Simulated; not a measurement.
# Si4Bi4, a composed functional: a self-consistent calculation at fixed positions

Program: an electronic-structure code (development build), plane waves with its own PAW datasets. The cell is a known structure type with other elements put in, at an estimated volume, with no exact symmetry. It was generated, and needn't be a real material.

## Input

Lengths are in Å, energies in eV and positions fractional. Keys for the starting density, mixing and convergence are left out.

```yaml
crystal:
  lattice:
    - [8.19072314, -0.01706916, 0.06004808]
    - [-0.00827766, 3.89527294, 0.00689137]
    - [0.04334952, 0.01025893, 5.9327897]
  atoms:
    - { symbol: Si, position: [0.033992, 0.329397, 0.588409] }
    - { symbol: Si, position: [0.440621, 0.745856, 0.099478] }
    - { symbol: Si, position: [0.506695, 0.269537, 0.857567] }
    - { symbol: Si, position: [0.975862, 0.770948, 0.417028] }
    - { symbol: Bi, position: [0.186264, 0.25506, 0.081449] }
    - { symbol: Bi, position: [0.321437, 0.79377, 0.634305] }
    - { symbol: Bi, position: [0.694581, 0.295905, 0.357332] }
    - { symbol: Bi, position: [0.810393, 0.788492, 0.875792] }
kpoints:
  mp_grid: { grid: [3, 5, 3], shift: [0.0, 0.0, 0.0] }
magnetization:
  spin_polarized: false
scf:
  occupations: { method: tetrahedron }
  lower_state_search: "off"
hamiltonian:
  pseudopotentials: { kind: paw }
  xc:
    exchange: { pbe: { weight: 1.0, kappa: 0.916, mu: 0.239 } }
    correlation: lda
basis:
  ecutwfc: 420
```

## Result

- Free energy: -52739.7488 eV per cell, -6592.4686 eV per atom (its zero depends on the PAW datasets)
- Valence electrons: 76
- k-points at the start of the run: 23
- Spin: not polarised

Electrons near each atom are the smooth valence density's integral over a sphere (radii in Å: Si 1.40, Bi 1.40). The spheres may overlap, only waves up to 11 Å⁻¹ are summed, and the values aren't ionic charges.

| Atom | Electrons |
|---|---|
| Si 1 | 3.57 |
| Si 2 | 3.33 |
| Si 3 | 3.36 |
| Si 4 | 3.56 |
| Bi 5 | 12.85 |
| Bi 6 | 12.89 |
| Bi 7 | 12.79 |
| Bi 8 | 12.78 |

Long-wave Fourier components of the smooth valence density, as its integral over the cell times exp(-iG·r), in electrons:

| h k l | d, Å | Re | Im |
|---|---|---|---|
| 1 0 0 | 8.190 | -0.07 | -0.64 |
| 0 0 1 | 5.932 | 2.82 | 2.89 |
| 1 0 1 | 4.838 | 8.25 | -2.44 |
| 1 0 -1 | 4.771 | 1.67 | -1.63 |
| 2 0 0 | 4.095 | -21.6 | 2.11 |
| 0 1 0 | 3.895 | 0.97 | -0.01 |
| 1 -1 0 | 3.523 | 0.55 | -1.39 |
| 1 1 0 | 3.512 | -0.19 | -3.01 |
| 2 0 1 | 3.393 | -18.5 | -1.18 |
| 2 0 -1 | 3.347 | 13.1 | -1.59 |
| 0 1 1 | 3.261 | -18.0 | 2.85 |
| 0 1 -1 | 3.251 | 20.9 | -6.52 |
| 1 1 1 | 3.035 | -19.7 | 0.41 |
| 1 -1 1 | 3.034 | 19.1 | 5.49 |

This state isn't known to be the ground state.
